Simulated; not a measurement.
# Mo4Li4S8, PBE: a self-consistent calculation at fixed positions

Program: an electronic-structure code (development build), plane waves with its own PAW datasets. The cell matches entry 1531962 of the Crystallography Open Database, at 0.995 times its volume per atom.

## Input

Lengths are in Å, energies in eV and positions fractional. Keys for the starting density, mixing and convergence are left out.

```yaml
crystal:
  lattice:
    - [3.75847, 5.518661, 0.0]
    - [-3.193912, 5.518661, 0.0]
    - [0.101285, 0.234781, 6.235227]
  atoms:
    - { symbol: Mo, position: [0.506, 0.2282, 0.5138] }
    - { symbol: Mo, position: [0.494, 0.7718, 0.4862] }
    - { symbol: Li, position: [0.03, 0.7181, 0.013] }
    - { symbol: Li, position: [0.97, 0.2819, 0.987] }
    - { symbol: Mo, position: [0.9187, 0.8064, 0.4977] }
    - { symbol: Mo, position: [0.0813, 0.1936, 0.5023] }
    - { symbol: S, position: [0.1033, 0.4336, 0.7569] }
    - { symbol: S, position: [0.8967, 0.5664, 0.2431] }
    - { symbol: S, position: [0.6638, 0.899, 0.7863] }
    - { symbol: S, position: [0.3362, 0.101, 0.2137] }
    - { symbol: S, position: [0.1349, 0.8809, 0.771] }
    - { symbol: S, position: [0.8651, 0.1191, 0.229] }
    - { symbol: S, position: [0.6979, 0.3757, 0.7441] }
    - { symbol: S, position: [0.3021, 0.6243, 0.2559] }
    - { symbol: Li, position: [0.537, 0.1986, 0.009] }
    - { symbol: Li, position: [0.463, 0.8014, 0.991] }
kpoints:
  mp_grid: { grid: [3, 3, 3], shift: [0.0, 0.5, 0.5] }
magnetization:
  spin_polarized: false
scf:
  occupations: { method: fermi_dirac }
  lower_state_search: "off"
hamiltonian:
  pseudopotentials: { kind: paw }
  xc: pbe
basis:
  ecutwfc: 420
```

## Result

- Free energy: -27869.1201 eV per cell, -1741.8200 eV per atom (its zero depends on the PAW datasets)
- Energy extrapolated to zero smearing: -27869.0856 eV per cell
- Valence electrons: 116
- k-points at the start of the run: 14
- Spin: not polarised

Electrons near each atom are the smooth valence density's integral over a sphere (radii in Å: Mo 1.40, Li 1.40, S 1.32). The spheres may overlap, only waves up to 11 Å⁻¹ are summed, and the values aren't ionic charges.

| Atom | Electrons |
|---|---|
| Mo 1 | 12.50 |
| Mo 2 | 12.50 |
| Li 3 | 3.80 |
| Li 4 | 3.80 |
| Mo 5 | 12.83 |
| Mo 6 | 12.83 |
| S 7 | 5.55 |
| S 8 | 5.55 |
| S 9 | 5.62 |
| S 10 | 5.62 |
| S 11 | 5.49 |
| S 12 | 5.49 |
| S 13 | 5.43 |
| S 14 | 5.43 |
| Li 15 | 3.37 |
| Li 16 | 3.37 |

Long-wave Fourier components of the smooth valence density, as the integral over the cell of the density times exp(-iG·r), in electrons:

| h k l | d, Å | Re | Im |
|---|---|---|---|
| 0 0 1 | 6.235 | -33.9 | 0.00 |
| 1 0 0 | 6.014 | 3.12 | 0.00 |
| 0 1 0 | 5.746 | 11.1 | 0.00 |
| 1 1 0 | 5.515 | -6.44 | 0.00 |
| 1 0 1 | 4.402 | -0.69 | 0.00 |
| 1 0 -1 | 4.259 | 6.11 | 0.00 |
| 0 1 1 | 4.242 | -6.21 | 0.00 |
| 1 1 1 | 4.210 | 2.27 | 0.00 |
| 0 1 -1 | 4.209 | -8.33 | 0.00 |
| 1 1 -1 | 4.056 | 4.71 | 0.00 |
| 1 -1 0 | 3.471 | 0.99 | 0.00 |
| 2 1 0 | 3.319 | -7.86 | 0.00 |
| 1 2 0 | 3.183 | -1.32 | 0.00 |
| 0 0 2 | 3.118 | 17.5 | 0.00 |

This state isn't known to be the ground state.
